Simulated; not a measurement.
# GaBaGeH, a composed functional +U: a self-consistent calculation at fixed positions

Program: an electronic-structure code (development build), plane waves with its own PAW datasets. The cell matches entry 4124024 of the Crystallography Open Database, at 1.010 times its volume per atom.

## Input

Lengths are in Å, energies in eV and positions fractional. Keys for the starting density, mixing and convergence are left out.

```yaml
crystal:
  lattice:
    - [2.195463, 3.802649, 0.0]
    - [-2.195463, 3.802649, 0.0]
    - [0.0, 0.0, 5.286912]
  atoms:
    - { symbol: Ga, position: [0.6667, 0.6666, 0.5506] }
    - { symbol: Ba, position: [0.0, 0.0, 0.0] }
    - { symbol: Ge, position: [0.3333, 0.3334, 0.4463] }
    - { symbol: H, position: [0.6667, 0.6666, 0.883] }
kpoints:
  mp_grid: { grid: [5, 5, 4], shift: [0.0, 0.0, 0.5] }
magnetization:
  spin_polarized: false
scf:
  occupations: { method: cold, width: 0.2991 }
  lower_state_search: "off"
hamiltonian:
  pseudopotentials: { kind: paw }
  xc: { exchange: { rpw86: 0.56, pbe: 0.44 }, correlation: lda }
  hubbard:
    projectors: all-electron-ortho-atomic
    sites: [{ species: Ga, l: d, u_eff: 7.43 }]
basis:
  ecutwfc: 420
```

## Result

- Free energy: -14246.4431 eV per cell, -3561.6108 eV per atom (its zero depends on the PAW datasets)
- Energy extrapolated to zero smearing: -14246.4431 eV per cell
- Valence electrons: 38
- k-points at the start of the run: 30
- Spin: not polarised

Electrons near each atom are the smooth valence density's integral over a sphere (radii in Å: Ga 1.40, Ba 1.40, Ge 1.40, H 0.66). The spheres may overlap, only waves up to 11 Å⁻¹ are summed, and the values aren't ionic charges.

| Atom | Electrons |
|---|---|
| Ga 1 | 12.13 |
| Ba 2 | 7.37 |
| Ge 3 | 13.01 |
| H 4 | 0.72 |

Eigenvalues of the Hubbard occupation matrices (for one spin):

- Ga 1 3d: 1.00 1.00 1.00 1.00 1.00

Long-wave Fourier components of the smooth valence density, as its integral over the cell times exp(-iG·r), in electrons:

| h k l | d, Å | Re | Im |
|---|---|---|---|
| 0 0 1 | 5.287 | -14.9 | 0.09 |
| 0 1 0 | 3.803 | -6.21 | 0.01 |
| 1 0 0 | 3.803 | -6.19 | 0.01 |
| 1 1 0 | 3.803 | -6.19 | -0.01 |
| 0 1 1 | 3.087 | 6.57 | 0.94 |
| 0 1 -1 | 3.087 | 18.2 | 1.03 |
| 1 0 1 | 3.087 | 6.55 | 0.94 |
| 1 0 -1 | 3.087 | 18.2 | 1.03 |
| 1 1 1 | 3.087 | 18.2 | -1.03 |
| 1 1 -1 | 3.087 | 6.55 | -0.94 |
| 0 0 2 | 2.643 | 16.5 | 1.25 |
| 1 -1 0 | 2.196 | 17.3 | 0.00 |
| 1 2 0 | 2.196 | 17.3 | 0.00 |
| 2 1 0 | 2.196 | 17.3 | 0.00 |

This state isn't known to be the ground state.
